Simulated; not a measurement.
# Te3Ce3Ni3, PBE: a self-consistent calculation at fixed positions

Program: an electronic-structure code (development build), plane waves with its own PAW datasets. The cell is a known structure type with other elements put in, then strained and with its atoms displaced. It was generated, and needn't be a real material.

## Input

Lengths are in Å, energies in eV and positions fractional. Keys for the starting density, mixing and convergence are left out.

```yaml
crystal:
  lattice:
    - [8.126942, 0.000699, -0.02199]
    - [-4.062865, 6.961795, -0.033508]
    - [-0.012052, -0.028165, 4.450065]
  atoms:
    - { symbol: Te, position: [0.990881, 0.029297, 0.034933] }
    - { symbol: Ce, position: [0.393108, 0.001206, 0.02605] }
    - { symbol: Ce, position: [0.605864, 0.606391, 0.97444] }
    - { symbol: Ce, position: [0.987068, 0.39211, 0.980192] }
    - { symbol: Ni, position: [0.718374, 0.964183, 0.48914] }
    - { symbol: Ni, position: [0.244892, 0.242268, 0.484041] }
    - { symbol: Ni, position: [0.971769, 0.720165, 0.480139] }
    - { symbol: Te, position: [0.584595, 0.255942, 0.431968] }
    - { symbol: Te, position: [0.338976, 0.663476, 0.495036] }
kpoints:
  mp_grid: { grid: [3, 3, 4], shift: [0.5, 0.0, 0.0] }
magnetization:
  spin_polarized: false
scf:
  occupations: { method: cold, width: 0.0386 }
  lower_state_search: "off"
hamiltonian:
  pseudopotentials: { kind: paw }
  xc: pbe
basis:
  ecutwfc: 420
```

## Result

- Free energy: -58187.2855 eV per cell, -6465.2539 eV per atom (its zero depends on the PAW datasets)
- Energy extrapolated to zero smearing: -58187.2832 eV per cell
- Valence electrons: 138
- k-points at the start of the run: 19
- Spin: not polarised

Electrons near each atom are the smooth valence density's integral over a sphere (radii in Å: Te 1.40, Ce 1.40, Ni 1.38). The spheres may overlap, only waves up to 11 Å⁻¹ are summed, and the values aren't ionic charges.

| Atom | Electrons |
|---|---|
| Te 1 | 14.11 |
| Ce 2 | 9.44 |
| Ce 3 | 9.22 |
| Ce 4 | 9.26 |
| Ni 5 | 17.17 |
| Ni 6 | 17.20 |
| Ni 7 | 17.05 |
| Te 8 | 14.30 |
| Te 9 | 14.13 |

Long-wave Fourier components of the smooth valence density, as its integral over the cell times exp(-iG·r), in electrons:

| h k l | d, Å | Re | Im |
|---|---|---|---|
| 1 0 0 | 7.019 | 2.71 | -0.61 |
| 1 -1 0 | 7.018 | 12.0 | 2.66 |
| 0 1 0 | 6.962 | 14.9 | -1.30 |
| 0 0 1 | 4.450 | -36.4 | -11.9 |
| 2 -1 0 | 4.063 | 10.7 | -10.4 |
| 1 1 0 | 4.030 | -6.45 | 19.8 |
| 1 -2 0 | 4.030 | 13.8 | 16.9 |
| 1 0 -1 | 3.777 | 9.20 | 2.09 |
| 0 1 -1 | 3.771 | 5.31 | 0.59 |
| 1 -1 1 | 3.761 | -3.68 | 1.14 |
| 1 -1 -1 | 3.755 | 6.68 | 1.74 |
| 1 0 1 | 3.740 | 10.5 | 3.92 |
| 0 1 1 | 3.728 | -3.49 | -9.79 |
| 2 0 0 | 3.510 | 5.17 | 0.98 |

This state isn't known to be the ground state.
